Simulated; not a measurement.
# Th2Br8, BLYP: a self-consistent calculation at fixed positions

Program: an electronic-structure code (development build), plane waves with its own PAW datasets. The cell matches entry 4031208 of the Crystallography Open Database, at 1.049 times its volume per atom.

## Input

Lengths are in Å, energies in eV and positions fractional. Keys for the starting density, mixing and convergence are left out.

```yaml
crystal:
  lattice:
    - [-4.53700106, 4.53700106, 4.04525131]
    - [4.53700106, -4.53700106, 4.04525131]
    - [4.53700106, 4.53700106, -4.04525131]
  atoms:
    - { symbol: Th, position: [0.125, 0.875, 0.25] }
    - { symbol: Th, position: [0.875, 0.125, 0.75] }
    - { symbol: Br, position: [0.357, 0.796, 0.561] }
    - { symbol: Br, position: [0.796, 0.735, 0.439] }
    - { symbol: Br, position: [0.735, 0.796, 0.939] }
    - { symbol: Br, position: [0.796, 0.357, 0.061] }
    - { symbol: Br, position: [0.643, 0.204, 0.439] }
    - { symbol: Br, position: [0.204, 0.643, 0.939] }
    - { symbol: Br, position: [0.265, 0.204, 0.061] }
    - { symbol: Br, position: [0.204, 0.265, 0.561] }
kpoints:
  mp_grid: { grid: [3, 3, 3], shift: [0.0, 0.0, 0.0] }
magnetization:
  spin_polarized: false
scf:
  occupations: { method: fermi_dirac }
  lower_state_search: "off"
hamiltonian:
  pseudopotentials: { kind: paw }
  xc: blyp
basis:
  ecutwfc: 420
```

## Result

- Free energy: -48907.0890 eV per cell, -4890.7089 eV per atom (its zero depends on the PAW datasets)
- Energy extrapolated to zero smearing: -48907.0890 eV per cell
- Valence electrons: 80
- k-points at the start of the run: 6
- Spin: not polarised

Electrons near each atom are the smooth valence density's integral over a sphere (radii in Å: Th 1.40, Br 1.40). The spheres may overlap, only waves up to 11 Å⁻¹ are summed, and the values aren't ionic charges.

| Atom | Electrons |
|---|---|
| Th 1 | 8.40 |
| Th 2 | 8.40 |
| Br 3 | 6.11 |
| Br 4 | 6.11 |
| Br 5 | 6.11 |
| Br 6 | 6.11 |
| Br 7 | 6.11 |
| Br 8 | 6.11 |
| Br 9 | 6.11 |
| Br 10 | 6.11 |

Long-wave Fourier components of the smooth valence density, as its integral over the cell times exp(-iG·r), in electrons:

| h k l | d, Å | Re | Im |
|---|---|---|---|
| 0 1 0 | 6.039 | 10.4 | 0.00 |
| 0 1 -1 | 6.039 | -10.4 | 0.00 |
| 1 0 0 | 6.039 | 10.4 | 0.00 |
| 1 0 -1 | 6.039 | 10.4 | 0.00 |
| 1 -1 1 | 4.537 | -18.6 | 0.00 |
| 1 -1 -1 | 4.537 | 18.6 | 0.00 |
| 0 1 1 | 3.627 | -1.32 | 0.00 |
| 0 1 -2 | 3.627 | 1.32 | 0.00 |
| 1 0 1 | 3.627 | 1.32 | 0.00 |
| 1 0 -2 | 3.627 | 1.32 | 0.00 |
| 1 -2 0 | 3.627 | 1.32 | 0.00 |
| 1 -2 1 | 3.627 | 1.32 | 0.00 |
| 2 -1 0 | 3.627 | 1.32 | 0.00 |
| 2 -1 -1 | 3.627 | -1.32 | 0.00 |

This state isn't known to be the ground state.
